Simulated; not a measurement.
# Nb2, PBE: a self-consistent calculation at fixed positions

Program: an electronic-structure code (development build), plane waves with its own PAW datasets. The cell is a known structure type with other elements put in, at an estimated volume. It was generated, and needn't be a real material.

## Input

Lengths are in Å, energies in eV and positions fractional. Keys for the starting density, mixing and convergence are left out.

```yaml
crystal:
  lattice:
    - [2.876516, 0.0, 0.0]
    - [-1.438258, 2.491137, 0.0]
    - [0.0, 0.0, 4.500451]
  atoms:
    - { symbol: Nb, position: [0.33333, 0.66667, 0.25] }
    - { symbol: Nb, position: [0.66666, 0.33333, 0.75] }
kpoints:
  mp_grid: { grid: [7, 7, 4], shift: [0.0, 0.0, 0.0] }
magnetization:
  spin_polarized: false
scf:
  occupations: { method: fermi_dirac }
  lower_state_search: "off"
hamiltonian:
  pseudopotentials: { kind: paw }
  xc: pbe
basis:
  ecutwfc: 420
```

## Result

- Free energy: -9103.3643 eV per cell, -4551.6822 eV per atom (its zero depends on the PAW datasets)
- Energy extrapolated to zero smearing: -9103.3150 eV per cell
- Valence electrons: 26
- k-points at the start of the run: 24
- Spin: not polarised

Electrons near each atom are the smooth valence density's integral over a sphere (radii in Å: Nb 1.40). The spheres may overlap, only waves up to 11 Å⁻¹ are summed, and the values aren't ionic charges.

| Atom | Electrons |
|---|---|
| Nb 1 | 11.79 |
| Nb 2 | 11.79 |

Long-wave Fourier components of the smooth valence density, as its integral over the cell times exp(-iG·r), in electrons:

| h k l | d, Å | Re | Im |
|---|---|---|---|
| 0 1 0 | 2.491 | -5.42 | 0.00 |
| 1 0 0 | 2.491 | -5.42 | 0.00 |
| 1 -1 0 | 2.491 | -5.42 | 0.00 |
| 0 0 2 | 2.250 | -9.12 | 0.00 |
| 0 1 1 | 2.179 | 7.49 | 0.00 |
| 0 1 -1 | 2.179 | -7.49 | 0.00 |
| 1 0 1 | 2.179 | -7.49 | 0.00 |
| 1 0 -1 | 2.179 | 7.49 | 0.00 |
| 1 -1 1 | 2.179 | 7.49 | 0.00 |
| 1 -1 -1 | 2.179 | -7.49 | 0.00 |
| 1 0 2 | 1.670 | 2.52 | 0.00 |
| 1 0 -2 | 1.670 | 2.52 | 0.00 |
| 1 -1 2 | 1.670 | 2.52 | 0.00 |
| 1 -1 -2 | 1.670 | 2.52 | 0.00 |

This state isn't known to be the ground state.
